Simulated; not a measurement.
# HgCdCs2Y2Se6, r2SCAN: a self-consistent calculation at fixed positions

Program: an electronic-structure code (development build), plane waves with its own PAW datasets. The cell is a crystal's, with a point defect. It was generated, and needn't be a real material.

## Input

Lengths are in Å, energies in eV and positions fractional. Keys for the starting density, mixing and convergence are left out.

```yaml
crystal:
  lattice:
    - [4.164971, 0.011324, 0.067111]
    - [2.061246, -7.850455, 0.02672]
    - [-0.174778, -0.009492, -11.191562]
  atoms:
    - { symbol: Hg, position: [0.481456, 0.099595, 0.760923] }
    - { symbol: Cd, position: [0.578326, 0.900705, 0.239412] }
    - { symbol: Cs, position: [0.753067, 0.492659, 0.764014] }
    - { symbol: Cs, position: [0.260335, 0.504377, 0.248795] }
    - { symbol: "Y", position: [0.020425, 0.994344, 0.999517] }
    - { symbol: "Y", position: [0.963771, 0.996978, 0.488057] }
    - { symbol: Se, position: [0.367845, 0.257414, 0.955007] }
    - { symbol: Se, position: [0.615052, 0.742315, 0.456145] }
    - { symbol: Se, position: [0.571933, 0.753323, 0.034768] }
    - { symbol: Se, position: [0.404784, 0.222874, 0.535703] }
    - { symbol: Se, position: [0.089888, 0.867597, 0.743975] }
    - { symbol: Se, position: [0.962711, 0.094271, 0.23383] }
kpoints:
  mp_grid: { grid: [5, 3, 2], shift: [0.5, 0.0, 0.0] }
magnetization:
  spin_polarized: false
scf:
  occupations: { method: methfessel_paxton, width: 0.0918 }
  lower_state_search: "off"
hamiltonian:
  pseudopotentials: { kind: paw }
  xc: r2scan
total_charge: 1
basis:
  ecutwfc: 500
```

## Result

- Free energy: -74080.4462 eV per cell, -6173.3705 eV per atom (its zero depends on the PAW datasets)
- Energy extrapolated to zero smearing: -74080.4460 eV per cell
- Valence electrons: 175
- k-points at the start of the run: 16
- Spin: not polarised

Electrons near each atom are the smooth valence density's integral over a sphere (radii in Å: Hg 1.40, Cd 1.40, Cs 1.40, Y 1.40, Se 1.40). The spheres may overlap, only waves up to 11 Å⁻¹ are summed, and the values aren't ionic charges.

| Atom | Electrons |
|---|---|
| Hg 1 | 18.61 |
| Cd 2 | 18.85 |
| Cs 3 | 6.67 |
| Cs 4 | 6.67 |
| Y 5 | 8.80 |
| Y 6 | 8.77 |
| Se 7 | 15.04 |
| Se 8 | 14.98 |
| Se 9 | 15.11 |
| Se 10 | 15.06 |
| Se 11 | 14.96 |
| Se 12 | 15.18 |

Long-wave Fourier components of the smooth valence density, as its integral over the cell times exp(-iG·r), in electrons:

| h k l | d, Å | Re | Im |
|---|---|---|---|
| 0 0 1 | 11.187 | 4.37 | -0.57 |
| 0 1 0 | 7.856 | 58.2 | 3.43 |
| 0 1 1 | 6.434 | 17.1 | -3.47 |
| 0 1 -1 | 6.424 | -16.8 | 1.73 |
| 0 0 2 | 5.594 | -8.24 | 1.27 |
| 0 1 2 | 4.560 | -17.4 | -6.33 |
| 0 1 -2 | 4.553 | -21.3 | 2.52 |
| 1 0 0 | 4.030 | -32.8 | -0.07 |
| 1 1 0 | 4.019 | -22.3 | 2.05 |
| 0 2 0 | 3.928 | -14.1 | -1.40 |
| 1 0 -1 | 3.829 | -18.3 | -3.33 |
| 1 1 -1 | 3.819 | 18.5 | -5.53 |
| 1 0 1 | 3.754 | 16.5 | -7.94 |
| 1 1 1 | 3.747 | -16.4 | -3.53 |

This state isn't known to be the ground state.
